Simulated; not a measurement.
# IrBaHg3, a composed functional: a self-consistent calculation at fixed positions

Program: an electronic-structure code (development build), plane waves with its own PAW datasets. The cell is a known structure type with other elements put in, at an estimated volume. It was generated, and needn't be a real material.

## Input

Lengths are in Å, energies in eV and positions fractional. Keys for the starting density, mixing and convergence are left out.

```yaml
crystal:
  lattice:
    - [4.94545555, 0.0, 0.0]
    - [0.0, 4.94545555, 0.0]
    - [0.0, 0.0, 4.94545555]
  atoms:
    - { symbol: Ir, position: [0.0, 0.0, 0.0], spin: 1.0 }
    - { symbol: Ba, position: [0.5, 0.5, 0.5], spin: 0.0 }
    - { symbol: Hg, position: [0.5, 0.0, 0.0], spin: 0.0 }
    - { symbol: Hg, position: [0.0, 0.5, 0.0], spin: 0.0 }
    - { symbol: Hg, position: [0.0, 0.0, 0.5], spin: 0.0 }
kpoints:
  mp_grid: { grid: [2, 2, 2], shift: [0, 0, 0] }
magnetization:
  spin_polarized: true
scf:
  occupations: { method: fermi_dirac }
hamiltonian:
  pseudopotentials: { kind: paw }
  xc: { preset: r2scan0, exx: 0.072 }
basis:
  ecutwfc: 500
```

## Result

The hybrid ran on the mesh above. Its free energy and density were then corrected to a 4×4×4 mesh, by adding the change that an r2SCAN run showed between the two meshes.

- Free energy: -59393.5380 eV per cell, -11878.7076 eV per atom (its zero depends on the PAW datasets)
- Valence electrons: 87
- k-points at the start of the run: 4
- Spin: collinear, with every site's spin moment under 0.01 μB

Electrons near each atom are the smooth valence density's integral over a sphere (radii in Å: Ir 1.40, Ba 1.40, Hg 1.40). The spheres may overlap, only waves up to 11 Å⁻¹ are summed, and the values aren't ionic charges.

| Atom | Electrons |
|---|---|
| Ir 1 | 16.54 |
| Ba 2 | 7.33 |
| Hg 3 | 18.93 |
| Hg 4 | 18.93 |
| Hg 5 | 18.93 |

Long-wave Fourier components of the smooth valence density, as its integral over the cell times exp(-iG·r), in electrons:

| h k l | d, Å | Re | Im |
|---|---|---|---|
| 0 0 1 | 4.946 | 24.3 | 0.00 |
| 0 1 0 | 4.946 | 24.3 | 0.00 |
| 1 0 0 | 4.946 | 24.3 | 0.00 |
| 0 1 1 | 3.497 | 1.75 | 0.00 |
| 0 1 -1 | 3.497 | 1.75 | 0.00 |
| 1 0 1 | 3.497 | 1.75 | 0.00 |
| 1 0 -1 | 3.497 | 1.75 | 0.00 |
| 1 1 0 | 3.497 | 1.75 | 0.00 |
| 1 -1 0 | 3.497 | 1.75 | 0.00 |
| 1 1 1 | 2.855 | -29.7 | 0.00 |
| 1 1 -1 | 2.855 | -29.7 | 0.00 |
| 1 -1 1 | 2.855 | -29.7 | 0.00 |
| 1 -1 -1 | 2.855 | -29.7 | 0.00 |
| 0 0 2 | 2.473 | 40.9 | 0.00 |

This state isn't known to be the ground state.
